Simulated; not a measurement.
# Si3Ru4Er2, LDA: a self-consistent calculation at fixed positions

Program: an electronic-structure code (development build), plane waves with its own PAW datasets. The cell is a crystal's, with a point defect. It was generated, and needn't be a real material.

## Input

Lengths are in Å, energies in eV and positions fractional. Keys for the starting density, mixing and convergence are left out.

```yaml
crystal:
  lattice:
    - [-2.020642, 2.00911, 4.983358]
    - [4.091393, -0.090023, 0.057492]
    - [1.840596, 5.977928, -5.036957]
  atoms:
    - { symbol: Si, position: [0.109349, 0.345155, 0.342085] }
    - { symbol: Si, position: [0.480381, 0.627944, 0.208401] }
    - { symbol: Si, position: [0.939652, 0.622749, 0.658764] }
    - { symbol: Ru, position: [0.160946, 0.268909, 0.632117] }
    - { symbol: Ru, position: [0.599826, 0.246035, 0.106361] }
    - { symbol: Ru, position: [0.387684, 0.71388, 0.912889] }
    - { symbol: Ru, position: [0.863913, 0.785413, 0.375517] }
    - { symbol: Er, position: [0.98875, 0.008633, 0.026069] }
    - { symbol: Er, position: [0.514685, 0.961293, 0.540695] }
kpoints:
  mp_grid: { grid: [4, 5, 3], shift: [0.0, 0.5, 0.5] }
magnetization:
  spin_polarized: false
scf:
  occupations: { method: fermi_dirac, width: 0.0266 }
  lower_state_search: "off"
hamiltonian:
  pseudopotentials: { kind: paw }
  xc: lda
basis:
  ecutwfc: 420
```

## Result

- Free energy: -48583.7719 eV per cell, -5398.1969 eV per atom (its zero depends on the PAW datasets)
- Energy extrapolated to zero smearing: -48583.6838 eV per cell
- Valence electrons: 120
- k-points at the start of the run: 31
- Spin: not polarised

Electrons near each atom are the smooth valence density's integral over a sphere (radii in Å: Si 1.40, Ru 1.40, Er 1.40). The spheres may overlap, only waves up to 11 Å⁻¹ are summed, and the values aren't ionic charges.

| Atom | Electrons |
|---|---|
| Si 1 | 3.95 |
| Si 2 | 4.60 |
| Si 3 | 3.94 |
| Ru 4 | 15.39 |
| Ru 5 | 15.30 |
| Ru 6 | 15.29 |
| Ru 7 | 15.80 |
| Er 8 | 20.00 |
| Er 9 | 20.03 |

Long-wave Fourier components of the smooth valence density, as its integral over the cell times exp(-iG·r), in electrons:

| h k l | d, Å | Re | Im |
|---|---|---|---|
| 0 0 1 | 7.449 | 1.37 | -2.32 |
| 1 0 0 | 5.100 | -3.24 | -0.02 |
| 1 0 -1 | 5.024 | -17.0 | 3.55 |
| 0 1 0 | 3.823 | 28.0 | 3.68 |
| 1 -1 -1 | 3.750 | 25.4 | 4.95 |
| 0 0 2 | 3.724 | 34.0 | -15.1 |
| 1 0 1 | 3.693 | 25.1 | -5.32 |
| 1 -1 0 | 3.624 | 8.03 | 11.6 |
| 1 0 -2 | 3.607 | -2.35 | -4.19 |
| 0 1 1 | 3.530 | 0.06 | -5.93 |
| 0 1 -1 | 3.285 | -2.45 | -1.78 |
| 1 -1 -2 | 3.129 | 0.30 | 1.70 |
| 1 -1 1 | 2.921 | -6.65 | -8.22 |
| 0 1 2 | 2.794 | -6.32 | -5.05 |

This state isn't known to be the ground state.
